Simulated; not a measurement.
# O2Fe2Tl2, PBE0: a self-consistent calculation at fixed positions

Program: an electronic-structure code (development build), plane waves with its own PAW datasets. The cell is a known structure type with other elements put in, at an estimated volume. It was generated, and needn't be a real material.

## Input

Lengths are in Å, energies in eV and positions fractional. Keys for the starting density, mixing and convergence are left out.

```yaml
crystal:
  lattice:
    - [-4.629481, 0.0, 0.0]
    - [0.0, 0.0, 5.369506]
    - [0.0, 4.659519, 2.684753]
  atoms:
    - { symbol: O, position: [0.75, 0.1337, 0.7342] }
    - { symbol: O, position: [0.25, 0.8679, 0.2658] }
    - { symbol: Fe, position: [0.75, 0.6725, 0.655] }
    - { symbol: Fe, position: [0.25, 0.3275, 0.345] }
    - { symbol: Tl, position: [0.0, 0.0062, 0.0] }
    - { symbol: Tl, position: [0.5, 0.0062, 0.0] }
kpoints:
  mp_grid: { grid: [2, 2, 2], shift: [0, 0, 0] }
magnetization:
  spin_polarized: false
scf:
  occupations: { method: cold, width: 0.2135 }
hamiltonian:
  pseudopotentials: { kind: paw }
  xc: pbe0
basis:
  ecutwfc: 420
```

## Result

The hybrid ran on the mesh above. Its free energy and density were then corrected to a 4×4×4 mesh, by adding the change that a PBE run showed between the two meshes.

- Free energy: -32950.8660 eV per cell, -5491.8110 eV per atom (its zero depends on the PAW datasets)
- Valence electrons: 70
- k-points at the start of the run: 6
- Spin: not polarised

Electrons near each atom are the smooth valence density's integral over a sphere (radii in Å: O 0.95, Fe 1.40, Tl 1.40). The spheres may overlap, only waves up to 11 Å⁻¹ are summed, and the values aren't ionic charges.

| Atom | Electrons |
|---|---|
| O 1 | 6.19 |
| O 2 | 6.19 |
| Fe 3 | 14.89 |
| Fe 4 | 14.89 |
| Tl 5 | 13.32 |
| Tl 6 | 13.32 |

Long-wave Fourier components of the smooth valence density, as its integral over the cell times exp(-iG·r), in electrons:

| h k l | d, Å | Re | Im |
|---|---|---|---|
| 0 0 1 | 4.660 | 2.86 | 0.00 |
| 0 1 0 | 4.652 | 13.2 | -0.79 |
| 0 1 1 | 4.652 | 13.2 | -0.79 |
| 1 0 1 | 3.284 | -28.8 | 0.00 |
| 1 0 -1 | 3.284 | 28.8 | 0.00 |
| 1 1 0 | 3.282 | -14.1 | -0.03 |
| 1 1 1 | 3.282 | 14.1 | 0.03 |
| 1 -1 0 | 3.282 | 14.1 | -0.03 |
| 1 -1 -1 | 3.282 | -14.1 | 0.03 |
| 0 1 2 | 2.689 | 26.6 | -0.44 |
| 0 1 -1 | 2.689 | 26.6 | -0.44 |
| 0 2 1 | 2.685 | 42.1 | -1.01 |
| 0 0 2 | 2.330 | -4.35 | 0.00 |
| 0 2 0 | 2.326 | -1.69 | -0.77 |

A later search on this cell and these settings reached a state 67 meV per atom lower, so the state above isn't the ground state.
